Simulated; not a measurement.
# Cl8Pa2, LDA with spin-orbit coupling: a self-consistent calculation at fixed positions

Program: an electronic-structure code (development build), plane waves with its own PAW datasets. The cell is strained, with displaced atoms. It was generated, and needn't be a real material.

## Input

Lengths are in Å, energies in eV and positions fractional. Keys for the starting density, mixing and convergence are left out.

```yaml
crystal:
  lattice:
    - [-4.186986, 4.230781, 3.822171]
    - [4.224533, -4.220575, 3.852787]
    - [4.27823, 4.311819, -3.810743]
  atoms:
    - { symbol: Cl, position: [0.347699, 0.795903, 0.564738] }
    - { symbol: Cl, position: [0.79101, 0.729371, 0.438232] }
    - { symbol: Cl, position: [0.733441, 0.795004, 0.941103] }
    - { symbol: Cl, position: [0.806188, 0.348976, 0.066438] }
    - { symbol: Cl, position: [0.64872, 0.199737, 0.43589] }
    - { symbol: Cl, position: [0.206444, 0.654377, 0.9469] }
    - { symbol: Cl, position: [0.26483, 0.205237, 0.061401] }
    - { symbol: Cl, position: [0.208252, 0.257742, 0.561866] }
    - { symbol: Pa, position: [0.132124, 0.874836, 0.254694] }
    - { symbol: Pa, position: [0.861266, 0.124009, 0.743272] }
kpoints:
  mp_grid: { grid: [3, 3, 3], shift: [0.5, 0.5, 0.0] }
magnetization:
  noncollinear: true
  spin_orbit: true
scf:
  occupations: { method: gaussian, width: 0.0144 }
hamiltonian:
  pseudopotentials: { kind: paw_fr }
  xc: lda
basis:
  ecutwfc: 420
```

## Result

- Free energy: -35078.3656 eV per cell, -3507.8366 eV per atom (its zero depends on the PAW datasets)
- Energy extrapolated to zero smearing: -35078.3637 eV per cell
- Valence electrons: 82
- k-points at the start of the run: 14
- Spin: spinor wavefunctions, with every site's spin moment under 0.01 μB

Electrons near each atom are the smooth valence density's integral over a sphere (radii in Å: Cl 1.28, Pa 1.40). The spheres may overlap, only waves up to 11 Å⁻¹ are summed, and the values aren't ionic charges.

| Atom | Electrons |
|---|---|
| Cl 1 | 6.19 |
| Cl 2 | 6.16 |
| Cl 3 | 6.16 |
| Cl 4 | 6.19 |
| Cl 5 | 6.20 |
| Cl 6 | 6.19 |
| Cl 7 | 6.15 |
| Cl 8 | 6.18 |
| Pa 9 | 9.55 |
| Pa 10 | 9.54 |

Long-wave Fourier components of the smooth valence density, as its integral over the cell times exp(-iG·r), in electrons:

| h k l | d, Å | Re | Im |
|---|---|---|---|
| 0 0 1 | 6.091 | -0.48 | -0.54 |
| 1 -1 0 | 5.962 | -1.54 | -0.03 |
| 0 1 0 | 5.725 | 12.2 | 0.14 |
| 1 0 0 | 5.716 | 10.8 | 0.03 |
| 0 1 -1 | 5.702 | -11.3 | -0.14 |
| 1 0 -1 | 5.669 | 11.4 | 0.24 |
| 1 -1 1 | 4.271 | -19.6 | 0.68 |
| 1 -1 -1 | 4.250 | 19.2 | 0.49 |
| 1 1 -1 | 3.837 | 0.31 | -0.04 |
| 1 0 1 | 3.450 | 0.55 | -0.60 |
| 0 1 1 | 3.447 | -1.38 | 0.53 |
| 0 1 -2 | 3.432 | 1.94 | 0.39 |
| 1 0 -2 | 3.419 | 1.97 | -0.06 |
| 1 -2 1 | 3.397 | 1.03 | -0.37 |

A later search on this cell and these settings reached a lower state, so the state above isn't the ground state.
